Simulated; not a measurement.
# Sm3In3Mg3, PBE: a self-consistent calculation at fixed positions

Program: an electronic-structure code (development build), plane waves with its own PAW datasets. The cell is disordered. It was generated, and needn't be a real material.

## Input

Lengths are in Å, energies in eV and positions fractional. Keys for the starting density, mixing and convergence are left out.

```yaml
crystal:
  lattice:
    - [6.11446, -1.072206, -0.519574]
    - [-0.877607, 7.047258, 1.041006]
    - [-1.936493, -0.648558, 6.169034]
  atoms:
    - { symbol: Sm, position: [0.69485, 0.277437, 0.672329] }
    - { symbol: Sm, position: [0.822213, 0.50217, 0.178581] }
    - { symbol: Sm, position: [0.468491, 0.660731, 0.407224] }
    - { symbol: In, position: [0.127515, 0.877587, 0.487437] }
    - { symbol: Mg, position: [0.256585, 0.432612, 0.944175] }
    - { symbol: Mg, position: [0.94853, 0.07788, 0.104009] }
    - { symbol: Mg, position: [0.137576, 0.266945, 0.524978] }
    - { symbol: In, position: [0.476592, 0.077139, 0.198038] }
    - { symbol: In, position: [0.481331, 0.828568, 0.884115] }
kpoints:
  mp_grid: { grid: [3, 3, 3], shift: [0.0, 0.5, 0.0] }
magnetization:
  spin_polarized: false
scf:
  occupations: { method: fermi_dirac }
  lower_state_search: "off"
hamiltonian:
  pseudopotentials: { kind: paw }
  xc: pbe
basis:
  ecutwfc: 420
```

## Result

- Free energy: -47284.1976 eV per cell, -5253.7997 eV per atom (its zero depends on the PAW datasets)
- Energy extrapolated to zero smearing: -47282.9433 eV per cell
- Valence electrons: 117
- k-points at the start of the run: 14
- Spin: not polarised

Electrons near each atom are the smooth valence density's integral over a sphere (radii in Å: Sm 1.40, In 1.40, Mg 1.40). The spheres may overlap, only waves up to 11 Å⁻¹ are summed, and the values aren't ionic charges.

| Atom | Electrons |
|---|---|
| Sm 1 | 13.74 |
| Sm 2 | 13.74 |
| Sm 3 | 13.72 |
| In 4 | 11.56 |
| Mg 5 | 8.97 |
| Mg 6 | 8.95 |
| Mg 7 | 9.03 |
| In 8 | 11.52 |
| In 9 | 11.56 |

Long-wave Fourier components of the smooth valence density, as its integral over the cell times exp(-iG·r), in electrons:

| h k l | d, Å | Re | Im |
|---|---|---|---|
| 0 1 0 | 6.840 | -0.91 | -6.10 |
| 0 0 1 | 6.073 | -4.18 | -12.6 |
| 1 0 0 | 5.567 | -11.7 | -2.14 |
| 1 -1 0 | 5.117 | -10.6 | 6.28 |
| 1 0 -1 | 5.080 | -6.14 | 11.9 |
| 1 -1 -1 | 4.646 | 4.79 | 13.4 |
| 0 1 -1 | 4.621 | -6.39 | -2.19 |
| 0 1 1 | 4.466 | 5.96 | -3.47 |
| 1 1 0 | 3.805 | 8.46 | -19.3 |
| 1 1 -1 | 3.678 | -8.64 | -1.20 |
| 1 0 1 | 3.535 | -0.23 | 3.39 |
| 1 -1 1 | 3.445 | -12.9 | 4.62 |
| 0 2 0 | 3.420 | -1.58 | 3.86 |
| 1 -2 0 | 3.393 | 0.43 | -5.48 |

This state isn't known to be the ground state.
